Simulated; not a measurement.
# Co4Rh4O8, PBE +U: a self-consistent calculation at fixed positions

Program: an electronic-structure code (development build), plane waves with its own PAW datasets. The cell is a known structure type with other elements put in, then strained and with its atoms displaced. It was generated, and needn't be a real material.

## Input

Lengths are in Å, energies in eV and positions fractional. Keys for the starting density, mixing and convergence are left out.

```yaml
crystal:
  lattice:
    - [5.317474, 0.060209, 0.00106]
    - [0.075749, 6.799197, -0.099852]
    - [0.001005, -0.075239, 5.237738]
  atoms:
    - { symbol: Co, position: [0.056466, 0.122371, 0.993694] }
    - { symbol: Co, position: [0.913877, 0.870879, 0.486755] }
    - { symbol: Co, position: [0.432306, 0.613723, 0.511333] }
    - { symbol: Co, position: [0.559812, 0.369366, 0.006651] }
    - { symbol: Rh, position: [0.40533, 0.15324, 0.511522] }
    - { symbol: Rh, position: [0.584827, 0.859459, 0.015197] }
    - { symbol: Rh, position: [0.089529, 0.616588, 0.998146] }
    - { symbol: Rh, position: [0.873868, 0.362613, 0.498408] }
    - { symbol: O, position: [0.094389, 0.111054, 0.346958] }
    - { symbol: O, position: [0.986545, 0.906847, 0.813812] }
    - { symbol: O, position: [0.459929, 0.589868, 0.839632] }
    - { symbol: O, position: [0.527935, 0.367993, 0.313161] }
    - { symbol: O, position: [0.392346, 0.146631, 0.892112] }
    - { symbol: O, position: [0.618224, 0.890686, 0.440011] }
    - { symbol: O, position: [0.143792, 0.599021, 0.433499] }
    - { symbol: O, position: [0.878862, 0.385045, 0.911422] }
kpoints:
  mp_grid: { grid: [4, 3, 4], shift: [0.5, 0.5, 0.0] }
magnetization:
  spin_polarized: true
scf:
  occupations: { method: fermi_dirac }
hamiltonian:
  pseudopotentials: { kind: paw }
  xc: pbe
  hubbard:
    projectors: all-electron-ortho-atomic
    sites: [{ species: Co, l: d, u_eff: 6.54 }]
basis:
  ecutwfc: 420
```

## Result

- Free energy: -50625.5952 eV per cell, -3164.0997 eV per atom (its zero depends on the PAW datasets)
- Energy extrapolated to zero smearing: -50625.4366 eV per cell
- Valence electrons: 184
- k-points at the start of the run: 24
- Spin: collinear
- Total spin moment of the cell: about 3.4 μB

Electrons near each atom are the smooth valence density's integral over a sphere (radii in Å: Co 1.39, Rh 1.40, O 0.95). The spheres may overlap, only waves up to 11 Å⁻¹ are summed, and the values aren't ionic charges. The spin moments are the program's own, from other spheres that don't overlap.

| Atom | Electrons | Spin moment, μB |
|---|---|---|
| Co 1 | 17.40 | 2.28 |
| Co 2 | 17.94 | -2.08 |
| Co 3 | 18.14 | 2.03 |
| Co 4 | 18.59 | 2.03 |
| Rh 5 | 16.64 | -0.28 |
| Rh 6 | 15.89 | 1.04 |
| Rh 7 | 16.03 | -0.99 |
| Rh 8 | 16.10 | -0.80 |
| O 9 | 5.75 | -0.10 |
| O 10 | 5.77 | 0.00 |
| O 11 | 5.80 | 0.03 |
| O 12 | 5.93 | -0.07 |
| O 13 | 5.74 | 0.07 |
| O 14 | 5.84 | 0.06 |
| O 15 | 5.82 | -0.10 |
| O 16 | 5.74 | -0.11 |

Long-wave Fourier components of the smooth valence density, as its integral over the cell times exp(-iG·r), in electrons:

| h k l | d, Å | Re | Im |
|---|---|---|---|
| 0 1 0 | 6.796 | -3.94 | -5.82 |
| 1 0 0 | 5.316 | -4.30 | 0.46 |
| 0 0 1 | 5.236 | -1.28 | 1.74 |
| 1 1 0 | 4.234 | 12.3 | 4.29 |
| 0 1 -1 | 4.207 | 1.45 | -5.44 |
| 1 -1 0 | 4.142 | 14.9 | -1.14 |
| 0 1 1 | 4.091 | -3.71 | -6.85 |
| 1 0 1 | 3.732 | 3.27 | -1.05 |
| 1 0 -1 | 3.729 | 0.06 | -2.41 |
| 0 2 0 | 3.398 | -0.15 | 1.05 |
| 1 1 -1 | 3.321 | -2.12 | -8.55 |
| 1 -1 1 | 3.278 | -0.74 | -2.66 |
| 1 1 1 | 3.264 | 2.47 | -4.42 |
| 1 -1 -1 | 3.220 | -3.37 | -2.46 |

This state isn't known to be the ground state.
